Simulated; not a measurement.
# Pt8S16N, a composed functional: a self-consistent calculation at fixed positions

Program: an electronic-structure code (development build), plane waves with its own PAW datasets. The cell is a crystal's, with a point defect. It was generated, and needn't be a real material.

## Input

Lengths are in Å, energies in eV and positions fractional. Keys for the starting density, mixing and convergence are left out.

```yaml
crystal:
  lattice:
    - [3.542995, 6.09356, 0.039499]
    - [-3.522966, 6.114357, 4.996163]
    - [3.533165, -6.055525, 4.93154]
  atoms:
    - { symbol: Pt, position: [0.025036, 0.994771, 0.013992] }
    - { symbol: Pt, position: [0.010822, 0.508536, 0.514388] }
    - { symbol: Pt, position: [0.987996, 0.741757, 0.256565] }
    - { symbol: Pt, position: [0.00292, 0.249896, 0.764926] }
    - { symbol: Pt, position: [0.495372, 3.6e-05, 0.994675] }
    - { symbol: Pt, position: [0.47613, 0.504471, 0.483631] }
    - { symbol: Pt, position: [0.50185, 0.748956, 0.267075] }
    - { symbol: Pt, position: [0.485272, 0.261649, 0.749754] }
    - { symbol: S, position: [0.147409, 0.223194, 0.036872] }
    - { symbol: S, position: [0.170636, 0.703975, 0.548682] }
    - { symbol: S, position: [0.178742, 0.968666, 0.293123] }
    - { symbol: S, position: [0.177025, 0.450947, 0.790113] }
    - { symbol: S, position: [0.688131, 0.198351, 0.049177] }
    - { symbol: S, position: [0.641407, 0.721341, 0.536566] }
    - { symbol: S, position: [0.655879, 0.960704, 0.283429] }
    - { symbol: S, position: [0.651792, 0.45748, 0.78506] }
    - { symbol: S, position: [0.339672, 0.547387, 0.225602] }
    - { symbol: S, position: [0.345804, 0.041544, 0.711951] }
    - { symbol: S, position: [0.342734, 0.281243, 0.449388] }
    - { symbol: S, position: [0.346322, 0.788426, 0.947055] }
    - { symbol: S, position: [0.849096, 0.526447, 0.207269] }
    - { symbol: S, position: [0.842776, 0.043465, 0.716719] }
    - { symbol: S, position: [0.82673, 0.276059, 0.451775] }
    - { symbol: S, position: [0.825828, 0.794245, 0.963457] }
    - { symbol: "N", position: [0.989944, 0.502327, 0.993556] }
kpoints:
  mp_grid: { grid: [3, 3, 3], shift: [0.5, 0.5, 0.5] }
magnetization:
  spin_polarized: false
scf:
  occupations: { method: gaussian, width: 0.1781 }
  lower_state_search: "off"
hamiltonian:
  pseudopotentials: { kind: paw }
  xc: { exchange: rpw86, correlation: pbe }
basis:
  ecutwfc: 420
```

## Result

- Free energy: -115856.0493 eV per cell, -4634.2420 eV per atom (its zero depends on the PAW datasets)
- Energy extrapolated to zero smearing: -115855.9835 eV per cell
- Valence electrons: 245
- k-points at the start of the run: 14
- Spin: not polarised

Electrons near each atom are the smooth valence density's integral over a sphere (radii in Å: Pt 1.40, S 1.32, N 1.02). The spheres may overlap, only waves up to 11 Å⁻¹ are summed, and the values aren't ionic charges.

| Atom | Electrons |
|---|---|
| Pt 1 | 17.30 |
| Pt 2 | 17.17 |
| Pt 3 | 17.22 |
| Pt 4 | 17.33 |
| Pt 5 | 17.34 |
| Pt 6 | 17.47 |
| Pt 7 | 17.34 |
| Pt 8 | 17.35 |
| S 9 | 5.60 |
| S 10 | 5.60 |
| S 11 | 5.49 |
| S 12 | 5.65 |
| S 13 | 5.38 |
| S 14 | 5.54 |
| S 15 | 5.47 |
| S 16 | 5.46 |
| S 17 | 5.75 |
| S 18 | 5.49 |
| S 19 | 5.39 |
| S 20 | 5.43 |
| S 21 | 5.43 |
| S 22 | 5.42 |
| S 23 | 5.25 |
| S 24 | 5.41 |
| N 25 | 4.43 |

Long-wave Fourier components of the smooth valence density, as its integral over the cell times exp(-iG·r), in electrons:

| h k l | d, Å | Re | Im |
|---|---|---|---|
| 0 1 0 | 7.720 | -5.72 | 0.79 |
| 0 0 1 | 7.689 | 3.69 | -1.21 |
| 1 0 0 | 6.121 | 2.72 | -6.54 |
| 0 1 -1 | 6.109 | -3.39 | -3.59 |
| 1 1 -1 | 6.089 | -4.74 | -4.70 |
| 1 1 0 | 5.778 | -6.47 | 0.20 |
| 1 0 -1 | 5.717 | 4.87 | 1.64 |
| 0 1 1 | 4.964 | 111 | -5.24 |
| 1 0 1 | 4.203 | 10.6 | 2.53 |
| 1 2 -1 | 4.192 | 4.18 | 1.88 |
| 1 -1 0 | 4.189 | -2.53 | 2.82 |
| 1 1 -2 | 4.159 | -6.80 | -1.56 |
| 1 1 1 | 3.870 | -5.28 | -8.37 |
| 1 2 0 | 3.870 | 3.46 | -8.67 |

This state isn't known to be the ground state.
